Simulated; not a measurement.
# Mg6Ir2Al2H6, a composed functional: a self-consistent calculation at fixed positions

Program: an electronic-structure code (development build), plane waves with its own PAW datasets. The cell is a stack of two films. It was generated, and needn't be a real material.

## Input

Lengths are in Å, energies in eV and positions fractional. Keys for the starting density, mixing and convergence are left out.

```yaml
crystal:
  lattice:
    - [4.367284, 0.039996, -0.068432]
    - [-2.147709, 4.183737, 0.046809]
    - [-0.193452, 0.039625, 12.681776]
  atoms:
    - { symbol: Mg, position: [0.044244, 0.860689, 0.374452] }
    - { symbol: Mg, position: [0.369469, 0.539105, 0.052725] }
    - { symbol: Mg, position: [0.041634, 0.874334, 0.585027] }
    - { symbol: Mg, position: [0.348579, 0.518656, 0.263331] }
    - { symbol: Mg, position: [0.708005, 0.203527, 0.160723] }
    - { symbol: Mg, position: [0.698733, 0.217649, 0.481663] }
    - { symbol: Ir, position: [0.03075, 0.868496, 0.156406], spin: 1.0 }
    - { symbol: Ir, position: [0.386193, 0.53148, 0.481872], spin: 1.0 }
    - { symbol: Al, position: [0.857284, 0.317702, 0.947243] }
    - { symbol: Al, position: [0.194697, 0.976722, 0.803754] }
    - { symbol: H, position: [0.440767, 0.116005, 0.914467] }
    - { symbol: H, position: [0.476266, 0.294765, 0.731517] }
    - { symbol: H, position: [0.964181, 0.180284, 0.836168] }
    - { symbol: H, position: [0.935807, 0.817908, 0.698086] }
    - { symbol: H, position: [0.875457, 0.628923, 0.875812] }
    - { symbol: H, position: [0.394186, 0.747022, 0.76284] }
kpoints:
  mp_grid: { grid: [5, 4, 2], shift: [0.5, 0.0, 0.0] }
magnetization:
  spin_polarized: true
scf:
  occupations: { method: cold, width: 0.0264 }
hamiltonian:
  pseudopotentials: { kind: paw }
  xc:
    exchange: { pbe: { weight: 1.0, kappa: 1.189, mu: 0.2251 } }
    correlation: pbe
total_charge: 1
basis:
  ecutwfc: 420
```

## Result

- Free energy: -36644.5611 eV per cell, -2290.2851 eV per atom (its zero depends on the PAW datasets)
- Energy extrapolated to zero smearing: -36644.5610 eV per cell
- Valence electrons: 105
- k-points at the start of the run: 22
- Spin: collinear
- Total spin moment of the cell: about 0.1 μB

Electrons near each atom are the smooth valence density's integral over a sphere (radii in Å: Mg 1.40, Ir 1.40, Al 1.40, H 0.66). The spheres may overlap, only waves up to 11 Å⁻¹ are summed, and the values aren't ionic charges. The spin moments are the program's own, from other spheres that don't overlap.

| Atom | Electrons | Spin moment, μB |
|---|---|---|
| Mg 1 | 9.00 | 0.00 |
| Mg 2 | 9.03 | 0.00 |
| Mg 3 | 9.19 | 0.00 |
| Mg 4 | 9.02 | 0.00 |
| Mg 5 | 9.20 | 0.00 |
| Mg 6 | 9.18 | 0.00 |
| Ir 7 | 15.85 | 0.01 |
| Ir 8 | 15.88 | 0.01 |
| Al 9 | 2.26 | 0.00 |
| Al 10 | 2.43 | 0.00 |
| H 11 | 0.74 | 0.00 |
| H 12 | 0.62 | 0.00 |
| H 13 | 0.70 | 0.00 |
| H 14 | 0.78 | 0.00 |
| H 15 | 0.70 | 0.00 |
| H 16 | 0.61 | 0.00 |

Long-wave Fourier components of the smooth valence density, as its integral over the cell times exp(-iG·r), in electrons:

| h k l | d, Å | Re | Im |
|---|---|---|---|
| 0 0 1 | 12.677 | -13.4 | -31.3 |
| 0 0 2 | 6.338 | 13.3 | -15.0 |
| 0 0 3 | 4.226 | -29.2 | -7.63 |
| 0 1 0 | 4.203 | -3.77 | 10.4 |
| 0 1 1 | 3.997 | 5.20 | 0.46 |
| 0 1 -1 | 3.982 | -1.85 | -5.61 |
| 1 0 0 | 3.903 | 4.50 | -11.8 |
| 1 -1 0 | 3.846 | 12.4 | -3.91 |
| 1 0 -1 | 3.756 | 5.12 | 3.83 |
| 1 -1 -1 | 3.712 | -5.79 | 5.60 |
| 1 0 1 | 3.704 | -2.48 | 0.52 |
| 1 -1 1 | 3.650 | -2.15 | -1.40 |
| 0 1 2 | 3.514 | -6.77 | -10.9 |
| 0 1 -2 | 3.493 | -13.3 | 4.15 |

This state isn't known to be the ground state.
